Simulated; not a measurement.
# TiO, a composed functional: a self-consistent calculation at fixed positions

Program: an electronic-structure code (development build), plane waves with its own PAW datasets. The cell is a known structure type with other elements put in, at an estimated volume. It was generated, and needn't be a real material.

## Input

Lengths are in Å, energies in eV and positions fractional. Keys for the starting density, mixing and convergence are left out.

```yaml
crystal:
  lattice:
    - [0.0, 2.077071, 2.077071]
    - [2.077071, 0.0, 2.077071]
    - [2.077071, 2.077071, 0.0]
  atoms:
    - { symbol: Ti, position: [0.0, 0.0, 0.0], spin: 1.0 }
    - { symbol: O, position: [0.5, 0.5, 0.5] }
kpoints:
  mp_grid: { grid: [7, 7, 7], shift: [0, 0, 0] }
magnetization:
  spin_polarized: true
scf:
  occupations: { method: fermi_dirac }
hamiltonian:
  pseudopotentials: { kind: paw }
  xc:
    exchange: pbe
    correlation: pbe
    exx: { coeff: 0.28, omega: 0.148 }
basis:
  ecutwfc: 420
```

## Result

- Free energy: -3068.1520 eV per cell, -1534.0760 eV per atom (its zero depends on the PAW datasets)
- Energy extrapolated to zero smearing: -3068.1485 eV per cell
- Valence electrons: 18
- k-points at the start of the run: 20
- Spin: collinear
- Total spin moment of the cell: about -0.2 μB

Electrons near each atom are the smooth valence density's integral over a sphere (radii in Å: Ti 1.40, O 0.95). The spheres may overlap, only waves up to 11 Å⁻¹ are summed, and the values aren't ionic charges. The spin moments are the program's own, from other spheres that don't overlap.

| Atom | Electrons | Spin moment, μB |
|---|---|---|
| Ti 1 | 11.75 | -0.15 |
| O 2 | 5.91 | -0.01 |

Long-wave Fourier components of the smooth valence density, as its integral over the cell times exp(-iG·r), in electrons:

| h k l | d, Å | Re | Im |
|---|---|---|---|
| 0 0 1 | 2.398 | 2.21 | 0.00 |
| 0 1 0 | 2.398 | 2.26 | 0.00 |
| 1 0 0 | 2.398 | 2.26 | 0.00 |
| 1 1 1 | 2.398 | 2.26 | 0.00 |
| 0 1 1 | 2.077 | 8.28 | 0.00 |
| 1 0 1 | 2.077 | 8.28 | 0.00 |
| 1 1 0 | 2.077 | 8.28 | 0.00 |
| 0 1 -1 | 1.469 | 4.54 | 0.00 |
| 1 0 -1 | 1.469 | 4.54 | 0.00 |
| 1 1 2 | 1.469 | 4.54 | 0.00 |
| 1 -1 0 | 1.469 | 4.65 | 0.00 |
| 1 2 1 | 1.469 | 4.65 | 0.00 |
| 2 1 1 | 1.469 | 4.65 | 0.00 |
| 0 1 2 | 1.252 | 0.72 | 0.00 |

This state isn't known to be the ground state.
